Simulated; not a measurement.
# VO3La, LDA: a self-consistent calculation at fixed positions

Program: an electronic-structure code (development build), plane waves with its own PAW datasets. The cell is a known structure type with other elements put in, at an estimated volume. It was generated, and needn't be a real material.

## Input

Lengths are in Å, energies in eV and positions fractional. Keys for the starting density, mixing and convergence are left out.

```yaml
crystal:
  lattice:
    - [3.95085088, 0.0, 0.0]
    - [0.0, 3.95085088, 0.0]
    - [0.0, 0.0, 3.95085088]
  atoms:
    - { symbol: V, position: [0.0, 0.0, 0.0], spin: 2.0 }
    - { symbol: O, position: [0.5, 0.0, 0.0] }
    - { symbol: O, position: [0.0, 0.5, 0.0] }
    - { symbol: O, position: [0.0, 0.0, 0.5] }
    - { symbol: La, position: [0.5, 0.5, 0.5] }
kpoints:
  mp_grid: { grid: [5, 5, 5], shift: [0.5, 0.5, 0.5] }
magnetization:
  spin_polarized: true
scf:
  occupations: { method: fermi_dirac }
hamiltonian:
  pseudopotentials: { kind: paw }
  xc: lda
basis:
  ecutwfc: 420
```

## Result

- Free energy: -10609.5901 eV per cell, -2121.9180 eV per atom (its zero depends on the PAW datasets)
- Energy extrapolated to zero smearing: -10609.5467 eV per cell
- Valence electrons: 42
- k-points at the start of the run: 10
- Spin: collinear
- Total spin moment of the cell: about 1.0 μB

Electrons near each atom are the smooth valence density's integral over a sphere (radii in Å: V 1.40, O 0.95, La 1.40). The spheres may overlap, only waves up to 11 Å⁻¹ are summed, and the values aren't ionic charges. The spin moments are the program's own, from other spheres that don't overlap.

| Atom | Electrons | Spin moment, μB |
|---|---|---|
| V 1 | 13.19 | 0.70 |
| O 2 | 5.67 | 0.01 |
| O 3 | 5.67 | 0.01 |
| O 4 | 5.67 | 0.01 |
| La 5 | 8.09 | 0.04 |

Long-wave Fourier components of the smooth valence density, as the integral over the cell of the density times exp(-iG·r), in electrons:

| h k l | d, Å | Re | Im |
|---|---|---|---|
| 0 0 1 | 3.951 | 9.05 | 0.00 |
| 0 1 0 | 3.951 | 9.05 | 0.00 |
| 1 0 0 | 3.951 | 9.05 | 0.00 |
| 0 1 1 | 2.794 | 7.11 | 0.00 |
| 0 1 -1 | 2.794 | 7.11 | 0.00 |
| 1 0 1 | 2.794 | 7.11 | 0.00 |
| 1 0 -1 | 2.794 | 7.11 | 0.00 |
| 1 1 0 | 2.794 | 7.11 | 0.00 |
| 1 -1 0 | 2.794 | 7.11 | 0.00 |
| 1 1 1 | 2.281 | -6.30 | 0.00 |
| 1 1 -1 | 2.281 | -6.30 | 0.00 |
| 1 -1 1 | 2.281 | -6.30 | 0.00 |
| 1 -1 -1 | 2.281 | -6.30 | 0.00 |
| 0 0 2 | 1.975 | 15.7 | 0.00 |

This state isn't known to be the ground state.
